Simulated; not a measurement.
# Sr2Sb2O6, r2SCAN: a self-consistent calculation at fixed positions

Program: an electronic-structure code (development build), plane waves with its own PAW datasets. The cell is a known structure type with other elements put in, at an estimated volume. It was generated, and needn't be a real material.

## Input

Lengths are in Å, energies in eV and positions fractional. Keys for the starting density, mixing and convergence are left out.

```yaml
crystal:
  lattice:
    - [2.051483, -4.794547, 0.0]
    - [2.051483, -1.95838, -4.376354]
    - [4.576968, 4.794547, 0.0]
  atoms:
    - { symbol: Sr, position: [0.712, 0.644, 0.068] }
    - { symbol: Sr, position: [0.288, 0.356, 0.932] }
    - { symbol: Sb, position: [0.322, 0.839, 0.483] }
    - { symbol: Sb, position: [0.678, 0.161, 0.517] }
    - { symbol: O, position: [0.75, 0.77, 0.66] }
    - { symbol: O, position: [0.14, 0.09, 0.66] }
    - { symbol: O, position: [0.43, 0.48, 0.66] }
    - { symbol: O, position: [0.25, 0.23, 0.34] }
    - { symbol: O, position: [0.86, 0.91, 0.34] }
    - { symbol: O, position: [0.57, 0.52, 0.34] }
kpoints:
  mp_grid: { grid: [5, 4, 3], shift: [0.0, 0.0, 0.0] }
magnetization:
  spin_polarized: false
scf:
  occupations: { method: tetrahedron }
  lower_state_search: "off"
hamiltonian:
  pseudopotentials: { kind: paw }
  xc: r2scan
basis:
  ecutwfc: 500
```

## Result

- Free energy: -23518.9371 eV per cell, -2351.8937 eV per atom (its zero depends on the PAW datasets)
- Valence electrons: 86
- k-points at the start of the run: 31
- Spin: not polarised

Electrons near each atom are the smooth valence density's integral over a sphere (radii in Å: Sr 1.40, Sb 1.40, O 0.95). The spheres may overlap, only waves up to 11 Å⁻¹ are summed, and the values aren't ionic charges.

| Atom | Electrons |
|---|---|
| Sr 1 | 8.18 |
| Sr 2 | 8.18 |
| Sb 3 | 14.23 |
| Sb 4 | 14.23 |
| O 5 | 5.87 |
| O 6 | 5.87 |
| O 7 | 5.87 |
| O 8 | 5.87 |
| O 9 | 5.87 |
| O 10 | 5.87 |

Long-wave Fourier components of the smooth valence density, as its integral over the cell times exp(-iG·r), in electrons:

| h k l | d, Å | Re | Im |
|---|---|---|---|
| 0 0 1 | 5.905 | -28.9 | 0.00 |
| 0 1 0 | 4.376 | 3.47 | 0.00 |
| 1 0 -1 | 4.376 | 3.48 | 0.00 |
| 1 1 0 | 4.376 | 3.48 | 0.00 |
| 1 0 0 | 4.024 | -14.7 | 0.00 |
| 0 1 1 | 4.024 | -14.7 | 0.00 |
| 1 1 -1 | 4.024 | -14.7 | 0.00 |
| 1 0 -2 | 3.162 | -17.1 | 0.00 |
| 1 1 1 | 3.162 | -17.1 | 0.00 |
| 0 1 -1 | 3.162 | -17.1 | 0.00 |
| 0 0 2 | 2.953 | 11.3 | 0.00 |
| 0 1 2 | 2.788 | 9.80 | 0.00 |
| 1 0 1 | 2.788 | 9.80 | 0.00 |
| 1 1 -2 | 2.788 | 9.79 | 0.00 |

This state isn't known to be the ground state.
